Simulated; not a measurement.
# F3RbCa, PBE: a self-consistent calculation at fixed positions

Program: an electronic-structure code (development build), plane waves with its own PAW datasets. The cell is strained, with displaced atoms. It was generated, and needn't be a real material.

## Input

Lengths are in Å, energies in eV and positions fractional. Keys for the starting density, mixing and convergence are left out.

```yaml
crystal:
  lattice:
    - [4.483398, -0.021053, 0.043311]
    - [-0.021053, 4.410319, 0.054204]
    - [0.043311, 0.054204, 4.457743]
  atoms:
    - { symbol: F, position: [0.993884, 0.487168, 0.486468] }
    - { symbol: F, position: [0.515794, 0.002688, 0.500579] }
    - { symbol: F, position: [0.495569, 0.490287, 0.998024] }
    - { symbol: Rb, position: [0.018957, 0.000637, 0.994182] }
    - { symbol: Ca, position: [0.498542, 0.497291, 0.506707] }
kpoints:
  mp_grid: { grid: [4, 4, 4], shift: [0.0, 0.0, 0.5] }
magnetization:
  spin_polarized: false
scf:
  occupations: { method: fermi_dirac }
  lower_state_search: "off"
hamiltonian:
  pseudopotentials: { kind: paw }
  xc: pbe
basis:
  ecutwfc: 420
```

## Result

- Free energy: -7518.1718 eV per cell, -1503.6344 eV per atom (its zero depends on the PAW datasets)
- Energy extrapolated to zero smearing: -7518.1718 eV per cell
- Valence electrons: 40
- k-points at the start of the run: 32
- Spin: not polarised

Electrons near each atom are the smooth valence density's integral over a sphere (radii in Å: F 0.96, Rb 1.40, Ca 1.40). The spheres may overlap, only waves up to 11 Å⁻¹ are summed, and the values aren't ionic charges.

| Atom | Electrons |
|---|---|
| F 1 | 6.72 |
| F 2 | 6.72 |
| F 3 | 6.72 |
| Rb 4 | 7.45 |
| Ca 5 | 8.73 |

Long-wave Fourier components of the smooth valence density, as the integral over the cell of the density times exp(-iG·r), in electrons:

| h k l | d, Å | Re | Im |
|---|---|---|---|
| 1 0 0 | 4.483 | -7.68 | -0.08 |
| 0 0 1 | 4.456 | -7.64 | 0.08 |
| 0 1 0 | 4.409 | -7.62 | -1.17 |
| 1 0 1 | 3.192 | 4.70 | -2.10 |
| 0 1 1 | 3.174 | 4.60 | 0.64 |
| 1 -1 0 | 3.159 | 4.63 | -0.03 |
| 1 0 -1 | 3.130 | 4.50 | -0.75 |
| 1 1 0 | 3.128 | 4.59 | 0.10 |
| 0 1 -1 | 3.096 | 4.50 | -0.06 |
| 1 1 1 | 2.599 | 13.5 | 0.73 |
| 1 -1 -1 | 2.582 | 13.5 | -1.95 |
| 1 -1 1 | 2.572 | 13.5 | -0.34 |
| 1 1 -1 | 2.524 | 13.2 | -0.85 |
| 2 0 0 | 2.241 | 20.1 | -0.79 |

This state isn't known to be the ground state.
